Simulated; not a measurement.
# Yb3Zn8, r2SCAN: a self-consistent calculation at fixed positions

Program: an electronic-structure code (development build), plane waves with its own PAW datasets. The cell is a crystal's, with a point defect. It was generated, and needn't be a real material.

## Input

Lengths are in Å, energies in eV and positions fractional. Keys for the starting density, mixing and convergence are left out.

```yaml
crystal:
  lattice:
    - [2.332405, 3.624676, 3.938169]
    - [4.771048, -7.431704, 0.112288]
    - [2.192024, 3.653064, -3.880827]
  atoms:
    - { symbol: Yb, position: [0.168842, 0.381694, 0.088328] }
    - { symbol: Yb, position: [0.666935, 0.854689, 0.551543] }
    - { symbol: Yb, position: [0.317904, 0.128936, 0.429196] }
    - { symbol: Zn, position: [0.678557, 0.479856, 0.362324] }
    - { symbol: Zn, position: [0.20503, 0.978911, 0.864819] }
    - { symbol: Zn, position: [0.90015, 0.28943, 0.556022] }
    - { symbol: Zn, position: [0.394234, 0.790737, 0.064613] }
    - { symbol: Zn, position: [0.822299, 0.025512, 0.114038] }
    - { symbol: Zn, position: [0.306703, 0.525407, 0.65305] }
    - { symbol: Zn, position: [0.626688, 0.214602, 0.926281] }
    - { symbol: Zn, position: [0.107467, 0.726322, 0.442566] }
kpoints:
  mp_grid: { grid: [3, 3, 4], shift: [0.0, 0.5, 0.5] }
magnetization:
  spin_polarized: false
scf:
  occupations: { method: fermi_dirac, width: 0.0859 }
  lower_state_search: standard
hamiltonian:
  pseudopotentials: { kind: paw }
  xc: r2scan
basis:
  ecutwfc: 500
```

## Result

- Free energy: -68024.1371 eV per cell, -6184.0125 eV per atom (its zero depends on the PAW datasets)
- Energy extrapolated to zero smearing: -68023.9875 eV per cell
- Valence electrons: 168
- k-points at the start of the run: 18
- Spin: not polarised

Electrons near each atom are the smooth valence density's integral over a sphere (radii in Å: Yb 1.40, Zn 1.40). The spheres may overlap, only waves up to 11 Å⁻¹ are summed, and the values aren't ionic charges.

| Atom | Electrons |
|---|---|
| Yb 1 | 21.94 |
| Yb 2 | 21.96 |
| Yb 3 | 21.95 |
| Zn 4 | 11.08 |
| Zn 5 | 11.20 |
| Zn 6 | 11.13 |
| Zn 7 | 11.11 |
| Zn 8 | 11.16 |
| Zn 9 | 11.17 |
| Zn 10 | 11.15 |
| Zn 11 | 11.14 |

Long-wave Fourier components of the smooth valence density, as its integral over the cell times exp(-iG·r), in electrons:

| h k l | d, Å | Re | Im |
|---|---|---|---|
| 0 1 0 | 7.972 | 13.5 | -13.4 |
| 1 0 0 | 5.573 | -8.45 | -19.6 |
| 0 0 1 | 5.427 | -19.4 | -11.2 |
| 0 1 -1 | 5.372 | 5.88 | -20.4 |
| 1 -1 0 | 5.338 | -2.76 | 20.5 |
| 1 -1 1 | 4.276 | -15.4 | 12.2 |
| 1 1 0 | 4.057 | -17.6 | 0.21 |
| 0 2 0 | 3.986 | -1.95 | 19.3 |
| 0 1 1 | 3.930 | -8.55 | -7.55 |
| 1 0 -1 | 3.908 | 10.1 | -8.04 |
| 0 2 -1 | 3.869 | 11.8 | 14.7 |
| 1 0 1 | 3.869 | 1.88 | -17.5 |
| 1 -2 0 | 3.794 | 16.0 | -13.4 |
| 1 -2 1 | 3.676 | 3.36 | 0.81 |

This state isn't known to be the ground state.
